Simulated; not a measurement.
# Ba2Si2Zn2, a composed functional: a self-consistent calculation at fixed positions

Program: an electronic-structure code (development build), plane waves with its own PAW datasets. The cell matches entry 1527803 of the Crystallography Open Database, at 1.021 times its volume per atom.

## Input

Lengths are in Å, energies in eV and positions fractional. Keys for the starting density, mixing and convergence are left out.

```yaml
crystal:
  lattice:
    - [4.41691568, 0.0, 0.0]
    - [-2.20845784, 3.82515771, 0.0]
    - [0.0, 0.0, 9.74902997]
  atoms:
    - { symbol: Ba, position: [0.0, 0.0, 0.0] }
    - { symbol: Ba, position: [0.0, 0.0, 0.5] }
    - { symbol: Si, position: [0.3333, 0.6667, 0.25] }
    - { symbol: Si, position: [0.6666, 0.3333, 0.75] }
    - { symbol: Zn, position: [0.3333, 0.6667, 0.75] }
    - { symbol: Zn, position: [0.6666, 0.3333, 0.25] }
kpoints:
  mp_grid: { grid: [5, 5, 2], shift: [0.0, 0.0, 0.5] }
magnetization:
  spin_polarized: false
scf:
  occupations: { method: fermi_dirac }
  lower_state_search: "off"
hamiltonian:
  pseudopotentials: { kind: paw }
  xc: { exchange: r2scan, correlation: pbe }
basis:
  ecutwfc: 500
```

## Result

- Free energy: -19858.9952 eV per cell, -3309.8325 eV per atom (its zero depends on the PAW datasets)
- Energy extrapolated to zero smearing: -19858.9704 eV per cell
- Valence electrons: 52
- k-points at the start of the run: 9
- Spin: not polarised

Electrons near each atom are the smooth valence density's integral over a sphere (radii in Å: Ba 1.40, Si 1.40, Zn 1.40). The spheres may overlap, only waves up to 11 Å⁻¹ are summed, and the values aren't ionic charges.

| Atom | Electrons |
|---|---|
| Ba 1 | 7.35 |
| Ba 2 | 7.35 |
| Si 3 | 3.25 |
| Si 4 | 3.25 |
| Zn 5 | 11.29 |
| Zn 6 | 11.29 |

Long-wave Fourier components of the smooth valence density, as its integral over the cell times exp(-iG·r), in electrons:

| h k l | d, Å | Re | Im |
|---|---|---|---|
| 0 0 2 | 4.875 | -13.4 | 0.00 |
| 1 0 0 | 3.825 | -1.60 | 0.00 |
| 1 -1 0 | 3.825 | -1.60 | 0.00 |
| 0 1 0 | 3.825 | -1.60 | 0.00 |
| 1 0 1 | 3.561 | 12.9 | 0.00 |
| 1 0 -1 | 3.561 | -12.9 | 0.00 |
| 1 -1 1 | 3.561 | -12.9 | 0.00 |
| 1 -1 -1 | 3.561 | 12.9 | 0.00 |
| 0 1 1 | 3.561 | -12.9 | 0.00 |
| 0 1 -1 | 3.561 | 12.9 | 0.00 |
| 1 0 2 | 3.009 | 16.4 | 0.00 |
| 1 0 -2 | 3.009 | 16.4 | 0.00 |
| 1 -1 2 | 3.009 | 16.4 | 0.00 |
| 1 -1 -2 | 3.009 | 16.4 | 0.00 |

This state isn't known to be the ground state.
